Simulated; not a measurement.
# B3C2Y2, r2SCAN: a self-consistent calculation at fixed positions

Program: an electronic-structure code (development build), plane waves with its own PAW datasets. The cell is strained, with displaced atoms. It was generated, and needn't be a real material.

## Input

Lengths are in Å, energies in eV and positions fractional. Keys for the starting density, mixing and convergence are left out.

```yaml
crystal:
  lattice:
    - [3.526147, -0.046578, 0.092708]
    - [1.857222, -6.812888, -0.125471]
    - [-0.098861, -0.09065, -3.687945]
  atoms:
    - { symbol: B, position: [0.974519, 0.993931, 0.99494] }
    - { symbol: C, position: [0.09671, 0.790673, 0.995591] }
    - { symbol: C, position: [0.891366, 0.220597, 0.010022] }
    - { symbol: B, position: [0.227694, 0.554666, 0.986045] }
    - { symbol: B, position: [0.778617, 0.432956, 0.004867] }
    - { symbol: "Y", position: [0.354224, 0.261111, 0.502566] }
    - { symbol: "Y", position: [0.630068, 0.729248, 0.527774] }
kpoints:
  mp_grid: { grid: [5, 3, 5], shift: [0.5, 0.5, 0.5] }
magnetization:
  spin_polarized: false
scf:
  occupations: { method: fermi_dirac }
  lower_state_search: "off"
hamiltonian:
  pseudopotentials: { kind: paw }
  xc: r2scan
basis:
  ecutwfc: 500
```

## Result

- Free energy: -8695.8997 eV per cell, -1242.2714 eV per atom (its zero depends on the PAW datasets)
- Energy extrapolated to zero smearing: -8695.8662 eV per cell
- Valence electrons: 39
- k-points at the start of the run: 38
- Spin: not polarised

Electrons near each atom are the smooth valence density's integral over a sphere (radii in Å: B 1.15, C 1.06, Y 1.40). The spheres may overlap, only waves up to 11 Å⁻¹ are summed, and the values aren't ionic charges.

| Atom | Electrons |
|---|---|
| B 1 | 3.61 |
| C 2 | 4.30 |
| C 3 | 4.28 |
| B 4 | 3.13 |
| B 5 | 3.42 |
| Y 6 | 8.99 |
| Y 7 | 8.98 |

Long-wave Fourier components of the smooth valence density, as its integral over the cell times exp(-iG·r), in electrons:

| h k l | d, Å | Re | Im |
|---|---|---|---|
| 0 1 0 | 6.781 | -2.57 | -0.21 |
| 0 0 1 | 3.680 | -1.61 | 1.32 |
| 1 1 0 | 3.433 | -1.79 | -0.31 |
| 0 2 0 | 3.391 | -12.6 | -0.02 |
| 1 0 0 | 3.384 | -1.20 | 0.00 |
| 0 1 1 | 3.306 | -0.18 | -0.18 |
| 0 1 -1 | 3.168 | 2.24 | 0.22 |
| 1 2 0 | 2.818 | 5.33 | 1.15 |
| 1 -1 0 | 2.740 | 5.96 | 0.22 |
| 1 0 -1 | 2.576 | 10.4 | 1.20 |
| 1 1 -1 | 2.562 | 10.2 | 1.12 |
| 0 2 1 | 2.559 | 7.41 | 0.39 |
| 1 1 1 | 2.462 | 9.97 | 0.03 |
| 0 2 -1 | 2.433 | 6.42 | 1.52 |

This state isn't known to be the ground state.
